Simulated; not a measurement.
# Ga3Mg3Y3, r2SCAN: a self-consistent calculation at fixed positions

Program: an electronic-structure code (development build), plane waves with its own PAW datasets. The cell is a known structure type with other elements put in, then strained and with its atoms displaced. It was generated, and needn't be a real material.

## Input

Lengths are in Å, energies in eV and positions fractional. Keys for the starting density, mixing and convergence are left out.

```yaml
crystal:
  lattice:
    - [3.689404, 6.578992, 0.101376]
    - [-3.685779, 6.576899, 0.056189]
    - [0.027377, 0.055115, 4.501614]
  atoms:
    - { symbol: Ga, position: [0.666205, 0.670453, 0.46882] }
    - { symbol: Ga, position: [0.38062, 0.287884, 0.49838] }
    - { symbol: Mg, position: [0.786785, 0.23345, 0.395293] }
    - { symbol: Mg, position: [0.248919, 0.001434, 0.459816] }
    - { symbol: Mg, position: [0.984911, 0.819094, 0.563148] }
    - { symbol: Ga, position: [0.024911, 0.966067, 0.029638] }
    - { symbol: "Y", position: [0.439525, 0.574016, 0.093647] }
    - { symbol: "Y", position: [0.634775, 0.965423, 0.017769] }
    - { symbol: "Y", position: [0.93306, 0.432082, 0.032979] }
kpoints:
  mp_grid: { grid: [3, 3, 4], shift: [0.0, 0.0, 0.0] }
magnetization:
  spin_polarized: false
scf:
  occupations: { method: fermi_dirac }
  lower_state_search: "off"
hamiltonian:
  pseudopotentials: { kind: paw }
  xc: r2scan
basis:
  ecutwfc: 500
```

## Result

- Free energy: -28730.9337 eV per cell, -3192.3260 eV per atom (its zero depends on the PAW datasets)
- Energy extrapolated to zero smearing: -28730.8691 eV per cell
- Valence electrons: 102
- k-points at the start of the run: 19
- Spin: not polarised

Electrons near each atom are the smooth valence density's integral over a sphere (radii in Å: Ga 1.40, Mg 1.40, Y 1.40). The spheres may overlap, only waves up to 11 Å⁻¹ are summed, and the values aren't ionic charges.

| Atom | Electrons |
|---|---|
| Ga 1 | 12.21 |
| Ga 2 | 11.92 |
| Mg 3 | 9.16 |
| Mg 4 | 8.95 |
| Mg 5 | 9.03 |
| Ga 6 | 12.27 |
| Y 7 | 8.83 |
| Y 8 | 8.83 |
| Y 9 | 8.88 |

Long-wave Fourier components of the smooth valence density, as the integral over the cell of the density times exp(-iG·r), in electrons:

| h k l | d, Å | Re | Im |
|---|---|---|---|
| 1 1 0 | 6.577 | 7.62 | -3.04 |
| 1 0 0 | 6.434 | 2.04 | 8.09 |
| 0 1 0 | 6.432 | 9.44 | 2.78 |
| 0 0 1 | 4.500 | -12.1 | -14.9 |
| 2 1 0 | 3.769 | 19.5 | -4.15 |
| 1 2 0 | 3.768 | 14.5 | 7.25 |
| 1 1 1 | 3.757 | -0.13 | -6.35 |
| 1 0 1 | 3.727 | 13.9 | 6.76 |
| 0 1 1 | 3.689 | -2.68 | 5.78 |
| 1 -1 0 | 3.687 | 19.6 | -10.4 |
| 0 1 -1 | 3.685 | 5.80 | 2.37 |
| 1 1 -1 | 3.673 | 15.4 | 7.01 |
| 1 0 -1 | 3.649 | 6.64 | -0.73 |
| 2 2 0 | 3.288 | 0.75 | 3.50 |

This state isn't known to be the ground state.
